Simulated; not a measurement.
# Ir4Mo4Be8B2, PBE: a self-consistent calculation at fixed positions

Program: an electronic-structure code (development build), plane waves with its own PAW datasets. The cell is a stack of two films. It was generated, and needn't be a real material.

## Input

Lengths are in Å, energies in eV and positions fractional. Keys for the starting density, mixing and convergence are left out.

```yaml
crystal:
  lattice:
    - [3.198022, 0.104529, 0.077381]
    - [-0.133167, -3.863437, 0.005608]
    - [0.433143, -0.02464, 18.335261]
  atoms:
    - { symbol: Ir, position: [0.746939, 0.843235, 0.049052] }
    - { symbol: Ir, position: [0.742005, 0.844227, 0.332551] }
    - { symbol: Ir, position: [0.743114, 0.338856, 0.239848] }
    - { symbol: Ir, position: [0.738742, 0.338497, 0.524581] }
    - { symbol: Mo, position: [0.249769, 0.831876, 0.189691] }
    - { symbol: Mo, position: [0.24796, 0.83397, 0.477466] }
    - { symbol: Mo, position: [0.247346, 0.341291, 0.094277] }
    - { symbol: Mo, position: [0.23558, 0.331308, 0.38217] }
    - { symbol: Be, position: [0.971527, 0.752745, 0.61893] }
    - { symbol: Be, position: [0.478859, 0.231203, 0.619252] }
    - { symbol: Be, position: [0.470023, 0.745524, 0.80858] }
    - { symbol: Be, position: [0.968264, 0.245962, 0.824473] }
    - { symbol: B, position: [0.486763, 0.754366, 0.68877] }
    - { symbol: B, position: [0.978971, 0.238551, 0.946632] }
    - { symbol: Be, position: [0.964821, 0.750396, 0.740704] }
    - { symbol: Be, position: [0.476281, 0.25408, 0.737478] }
    - { symbol: Be, position: [0.494214, 0.255288, 0.895135] }
    - { symbol: Be, position: [0.964321, 0.747995, 0.892589] }
kpoints:
  mp_grid: { grid: [6, 5, 1], shift: [0.0, 0.0, 0.5] }
magnetization:
  spin_polarized: false
scf:
  occupations: { method: fermi_dirac }
  lower_state_search: "off"
hamiltonian:
  pseudopotentials: { kind: paw }
  xc: pbe
basis:
  ecutwfc: 420
```

## Result

- Free energy: -68612.0073 eV per cell, -3811.7782 eV per atom (its zero depends on the PAW datasets)
- Energy extrapolated to zero smearing: -68611.8158 eV per cell
- Valence electrons: 146
- k-points at the start of the run: 16
- Spin: not polarised

Electrons near each atom are the smooth valence density's integral over a sphere (radii in Å: Ir 1.40, Mo 1.40, Be 1.31, B 1.15). The spheres may overlap, only waves up to 11 Å⁻¹ are summed, and the values aren't ionic charges.

| Atom | Electrons |
|---|---|
| Ir 1 | 15.94 |
| Ir 2 | 16.15 |
| Ir 3 | 16.14 |
| Ir 4 | 16.26 |
| Mo 5 | 12.78 |
| Mo 6 | 12.81 |
| Mo 7 | 12.76 |
| Mo 8 | 12.80 |
| Be 9 | 2.05 |
| Be 10 | 2.66 |
| Be 11 | 2.26 |
| Be 12 | 2.23 |
| B 13 | 3.00 |
| B 14 | 2.71 |
| Be 15 | 2.61 |
| Be 16 | 2.06 |
| Be 17 | 2.51 |
| Be 18 | 1.97 |

Long-wave Fourier components of the smooth valence density, as its integral over the cell times exp(-iG·r), in electrons:

| h k l | d, Å | Re | Im |
|---|---|---|---|
| 0 0 1 | 18.319 | -11.9 | -49.3 |
| 0 0 2 | 9.160 | 8.84 | -4.93 |
| 0 0 3 | 6.106 | -7.27 | -9.21 |
| 0 0 4 | 4.580 | 11.3 | -14.4 |
| 0 1 0 | 3.857 | 0.54 | -0.16 |
| 0 1 1 | 3.778 | 5.70 | 4.52 |
| 0 1 -1 | 3.770 | 4.37 | 7.24 |
| 0 0 5 | 3.664 | -11.3 | -3.66 |
| 0 1 2 | 3.561 | 0.82 | 1.38 |
| 0 1 -2 | 3.548 | 1.53 | -4.13 |
| 0 1 3 | 3.269 | 16.6 | 3.76 |
| 0 1 -3 | 3.253 | -2.96 | 13.8 |
| 1 0 0 | 3.190 | -1.11 | 9.66 |
| 1 0 1 | 3.168 | 4.41 | -1.07 |

This state isn't known to be the ground state.
